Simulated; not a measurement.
# Zn2Cr4S8, PBEsol: a self-consistent calculation at fixed positions

Program: an electronic-structure code (development build), plane waves with its own PAW datasets. The cell is strained, with displaced atoms. It was generated, and needn't be a real material.

## Input

Lengths are in Å, energies in eV and positions fractional. Keys for the starting density, mixing and convergence are left out.

```yaml
crystal:
  lattice:
    - [0.011764, 4.909054, 4.874005]
    - [4.844187, 0.136164, 4.749605]
    - [4.994421, 4.934889, -0.014071]
  atoms:
    - { symbol: Zn, position: [0.016105, 0.969363, 0.953372] }
    - { symbol: Zn, position: [0.224712, 0.264374, 0.253732] }
    - { symbol: Cr, position: [0.641042, 0.613823, 0.619135] }
    - { symbol: Cr, position: [0.147309, 0.580013, 0.623365] }
    - { symbol: Cr, position: [0.619864, 0.62739, 0.101758] }
    - { symbol: Cr, position: [0.596151, 0.132228, 0.64679] }
    - { symbol: S, position: [0.37579, 0.349913, 0.430754] }
    - { symbol: S, position: [0.454328, 0.806933, 0.889956] }
    - { symbol: S, position: [0.383316, 0.405309, 0.826541] }
    - { symbol: S, position: [0.906967, 0.397734, 0.850837] }
    - { symbol: S, position: [0.848598, 0.375166, 0.382269] }
    - { symbol: S, position: [0.927709, 0.827156, 0.87859] }
    - { symbol: S, position: [0.371537, 0.863198, 0.405333] }
    - { symbol: S, position: [0.869493, 0.859856, 0.416157] }
kpoints:
  mp_grid: { grid: [3, 4, 3], shift: [0.0, 0.5, 0.0] }
magnetization:
  spin_polarized: false
scf:
  occupations: { method: fermi_dirac }
  lower_state_search: "off"
hamiltonian:
  pseudopotentials: { kind: paw }
  xc: pbesol
basis:
  ecutwfc: 420
```

## Result

- Free energy: -27039.2502 eV per cell, -1931.3750 eV per atom (its zero depends on the PAW datasets)
- Energy extrapolated to zero smearing: -27038.9373 eV per cell
- Valence electrons: 128
- k-points at the start of the run: 18
- Spin: not polarised

Electrons near each atom are the smooth valence density's integral over a sphere (radii in Å: Zn 1.40, Cr 1.40, S 1.32). The spheres may overlap, only waves up to 11 Å⁻¹ are summed, and the values aren't ionic charges.

| Atom | Electrons |
|---|---|
| Zn 1 | 12.10 |
| Zn 2 | 11.69 |
| Cr 3 | 13.79 |
| Cr 4 | 14.36 |
| Cr 5 | 14.02 |
| Cr 6 | 13.82 |
| S 7 | 5.71 |
| S 8 | 6.06 |
| S 9 | 5.66 |
| S 10 | 5.62 |
| S 11 | 5.53 |
| S 12 | 6.00 |
| S 13 | 5.41 |
| S 14 | 5.38 |

Long-wave Fourier components of the smooth valence density, as its integral over the cell times exp(-iG·r), in electrons:

| h k l | d, Å | Re | Im |
|---|---|---|---|
| 0 0 1 | 5.684 | -9.23 | 15.9 |
| 1 1 1 | 5.664 | -7.72 | -7.44 |
| 1 0 0 | 5.647 | -7.68 | 4.30 |
| 0 1 0 | 5.456 | -14.5 | 8.31 |
| 0 1 1 | 4.910 | 1.87 | 5.78 |
| 1 0 1 | 4.851 | 1.29 | 0.77 |
| 1 1 0 | 4.816 | -4.15 | 0.17 |
| 1 1 2 | 3.510 | 17.0 | 2.94 |
| 1 0 -1 | 3.489 | 16.7 | 3.18 |
| 2 1 1 | 3.459 | 17.8 | 10.3 |
| 1 -1 0 | 3.394 | 18.8 | 0.50 |
| 1 2 1 | 3.389 | 15.4 | 11.2 |
| 0 1 -1 | 3.378 | 17.3 | 7.07 |
| 0 1 2 | 2.998 | 13.4 | 34.5 |

This state isn't known to be the ground state.
